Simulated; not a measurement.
# Fe2O6Bi2, PBE: a self-consistent calculation at fixed positions

Program: an electronic-structure code (development build), plane waves with its own PAW datasets. The cell matches entry 1531017 of the Crystallography Open Database, at 0.965 times its volume per atom.

## Input

Lengths are in Å, energies in eV and positions fractional. Keys for the starting density, mixing and convergence are left out.

```yaml
crystal:
  lattice:
    - [3.93247457, 3.9051124, 0.0]
    - [0.05452671, 3.932188, 3.90502346]
    - [3.93247457, 0.0270756, 3.90502346]
  atoms:
    - { symbol: Fe, position: [0.25, 0.25, 0.25] }
    - { symbol: Fe, position: [0.75, 0.75, 0.75] }
    - { symbol: O, position: [0.0, 0.5, 0.0] }
    - { symbol: O, position: [0.5, 0.0, 0.5] }
    - { symbol: O, position: [0.0, 0.0, 0.5] }
    - { symbol: O, position: [0.5, 0.5, 0.0] }
    - { symbol: O, position: [0.0, 0.5, 0.5] }
    - { symbol: O, position: [0.5, 0.0, 0.0] }
    - { symbol: Bi, position: [0.0, 0.0, 0.0] }
    - { symbol: Bi, position: [0.5, 0.5, 0.5] }
kpoints:
  mp_grid: { grid: [4, 4, 4], shift: [0.5, 0.5, 0.5] }
magnetization:
  spin_polarized: true
scf:
  occupations: { method: fermi_dirac, width: 0.122 }
hamiltonian:
  pseudopotentials: { kind: paw }
  xc: pbe
basis:
  ecutwfc: 420
```

## Result

- Free energy: -37154.2967 eV per cell, -3715.4297 eV per atom (its zero depends on the PAW datasets)
- Energy extrapolated to zero smearing: -37154.1687 eV per cell
- Valence electrons: 98
- k-points at the start of the run: 10
- Spin: collinear
- Total spin moment of the cell: about 6.4 μB

Electrons near each atom are the smooth valence density's integral over a sphere (radii in Å: Fe 1.40, O 0.95, Bi 1.40). The spheres may overlap, only waves up to 11 Å⁻¹ are summed, and the values aren't ionic charges. The spin moments are the program's own, from other spheres that don't overlap.

| Atom | Electrons | Spin moment, μB |
|---|---|---|
| Fe 1 | 16.49 | 2.67 |
| Fe 2 | 16.49 | 2.67 |
| O 3 | 5.63 | 0.08 |
| O 4 | 5.63 | 0.08 |
| O 5 | 5.63 | 0.08 |
| O 6 | 5.63 | 0.08 |
| O 7 | 5.63 | 0.08 |
| O 8 | 5.63 | 0.08 |
| Bi 9 | 12.37 | 0.00 |
| Bi 10 | 12.37 | 0.00 |

Long-wave Fourier components of the smooth valence density, as its integral over the cell times exp(-iG·r), in electrons:

| h k l | d, Å | Re | Im |
|---|---|---|---|
| 1 0 1 | 3.905 | -16.1 | 0.00 |
| 0 1 1 | 3.905 | -16.1 | 0.00 |
| 1 1 0 | 3.905 | -16.1 | 0.00 |
| 1 1 2 | 2.771 | 27.3 | 0.00 |
| 1 2 1 | 2.771 | 27.3 | 0.00 |
| 2 1 1 | 2.771 | 27.3 | 0.00 |
| 0 1 -1 | 2.752 | 27.1 | 0.00 |
| 1 0 -1 | 2.752 | 27.1 | 0.00 |
| 1 -1 0 | 2.752 | 27.1 | 0.00 |
| 2 2 2 | 2.270 | 13.4 | 0.00 |
| 0 0 2 | 2.249 | 13.2 | 0.00 |
| 0 2 0 | 2.249 | 13.2 | 0.00 |
| 2 0 0 | 2.249 | 13.2 | 0.00 |
| 2 0 2 | 1.952 | 42.2 | 0.00 |

This state isn't known to be the ground state.
